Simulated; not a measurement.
# DyPd3B, r2SCAN: a self-consistent calculation at fixed positions

Program: an electronic-structure code (development build), plane waves with its own PAW datasets. The cell is strained, with displaced atoms. It was generated, and needn't be a real material.

## Input

Lengths are in Å, energies in eV and positions fractional. Keys for the starting density, mixing and convergence are left out.

```yaml
crystal:
  lattice:
    - [4.223797, 0.012403, -0.005538]
    - [0.012403, 4.164907, 0.013616]
    - [-0.005538, 0.013616, 4.143381]
  atoms:
    - { symbol: Dy, position: [0.00186, 0.993617, 0.992535] }
    - { symbol: Pd, position: [0.972686, 0.481715, 0.529476] }
    - { symbol: Pd, position: [0.492695, 0.005341, 0.49837] }
    - { symbol: Pd, position: [0.529231, 0.502621, 0.007529] }
    - { symbol: B, position: [0.510021, 0.496868, 0.4859] }
kpoints:
  mp_grid: { grid: [4, 4, 4], shift: [0.5, 0.0, 0.0] }
magnetization:
  spin_polarized: false
scf:
  occupations: { method: fermi_dirac }
  lower_state_search: standard
hamiltonian:
  pseudopotentials: { kind: paw }
  xc: r2scan
basis:
  ecutwfc: 500
```

## Result

- Free energy: -31729.7255 eV per cell, -6345.9451 eV per atom (its zero depends on the PAW datasets)
- Energy extrapolated to zero smearing: -31729.5418 eV per cell
- Valence electrons: 77
- k-points at the start of the run: 32
- Spin: not polarised

Electrons near each atom are the smooth valence density's integral over a sphere (radii in Å: Dy 1.40, Pd 1.40, B 1.15). The spheres may overlap, only waves up to 11 Å⁻¹ are summed, and the values aren't ionic charges.

| Atom | Electrons |
|---|---|
| Dy 1 | 17.96 |
| Pd 2 | 17.69 |
| Pd 3 | 17.67 |
| Pd 4 | 17.70 |
| B 5 | 3.45 |

Long-wave Fourier components of the smooth valence density, as its integral over the cell times exp(-iG·r), in electrons:

| h k l | d, Å | Re | Im |
|---|---|---|---|
| 1 0 0 | 4.224 | -0.91 | 4.37 |
| 0 1 0 | 4.165 | -0.86 | -1.31 |
| 0 0 1 | 4.143 | -0.71 | 2.34 |
| 1 1 0 | 2.974 | 2.51 | -5.46 |
| 1 0 -1 | 2.962 | 3.07 | -3.03 |
| 1 -1 0 | 2.957 | 2.14 | -4.27 |
| 1 0 1 | 2.954 | 2.55 | 3.95 |
| 0 1 1 | 2.947 | 2.22 | 1.45 |
| 0 1 -1 | 2.928 | 1.75 | 3.35 |
| 1 1 1 | 2.420 | 37.8 | -0.39 |
| 1 -1 -1 | 2.414 | 37.7 | 0.95 |
| 1 1 -1 | 2.413 | 36.9 | 2.84 |
| 1 -1 1 | 2.399 | 37.5 | -2.41 |
| 2 0 0 | 2.112 | 32.7 | 0.28 |

This state isn't known to be the ground state.
